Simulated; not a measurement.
# GdPbRb, PBE: a self-consistent calculation at fixed positions

Program: an electronic-structure code (development build), plane waves with its own PAW datasets. The cell is a known structure type with other elements put in, then strained and with its atoms displaced. It was generated, and needn't be a real material.

## Input

Lengths are in Å, energies in eV and positions fractional. Keys for the starting density, mixing and convergence are left out.

```yaml
crystal:
  lattice:
    - [-0.00814, 3.774359, 3.771527]
    - [3.796545, -0.01486, 3.778247]
    - [3.784703, 3.769237, -0.003018]
  atoms:
    - { symbol: Gd, position: [0.509964, 0.510873, 0.495929] }
    - { symbol: Pb, position: [0.007982, 0.996548, 0.006483] }
    - { symbol: Rb, position: [0.269839, 0.241047, 0.249034] }
kpoints:
  mp_grid: { grid: [4, 4, 4], shift: [0.0, 0.0, 0.0] }
magnetization:
  spin_polarized: false
scf:
  occupations: { method: fermi_dirac }
  lower_state_search: "off"
hamiltonian:
  pseudopotentials: { kind: paw }
  xc: pbe
basis:
  ecutwfc: 420
```

## Result

- Free energy: -24497.5467 eV per cell, -8165.8489 eV per atom (its zero depends on the PAW datasets)
- Energy extrapolated to zero smearing: -24497.0840 eV per cell
- Valence electrons: 41
- k-points at the start of the run: 36
- Spin: not polarised

Electrons near each atom are the smooth valence density's integral over a sphere (radii in Å: Gd 1.40, Pb 1.40, Rb 1.40). The spheres may overlap, only waves up to 11 Å⁻¹ are summed, and the values aren't ionic charges.

| Atom | Electrons |
|---|---|
| Gd 1 | 15.80 |
| Pb 2 | 12.10 |
| Rb 3 | 7.61 |

Long-wave Fourier components of the smooth valence density, as its integral over the cell times exp(-iG·r), in electrons:

| h k l | d, Å | Re | Im |
|---|---|---|---|
| 0 1 0 | 4.382 | -2.81 | -4.70 |
| 1 0 0 | 4.371 | -3.89 | -5.48 |
| 0 0 1 | 4.363 | -3.14 | -6.61 |
| 1 1 1 | 4.359 | -2.76 | 6.53 |
| 0 1 1 | 3.795 | 16.4 | -1.04 |
| 1 0 1 | 3.779 | 16.3 | -0.67 |
| 1 1 0 | 3.776 | 16.2 | -1.52 |
| 1 -1 0 | 2.685 | 19.6 | -1.04 |
| 1 2 1 | 2.678 | 19.5 | -1.99 |
| 1 0 -1 | 2.675 | 19.5 | -1.36 |
| 0 1 -1 | 2.675 | 19.5 | -0.32 |
| 1 1 2 | 2.671 | 19.5 | -1.67 |
| 2 1 1 | 2.668 | 19.3 | -3.02 |
| 0 2 1 | 2.291 | -3.16 | 3.51 |

This state isn't known to be the ground state.
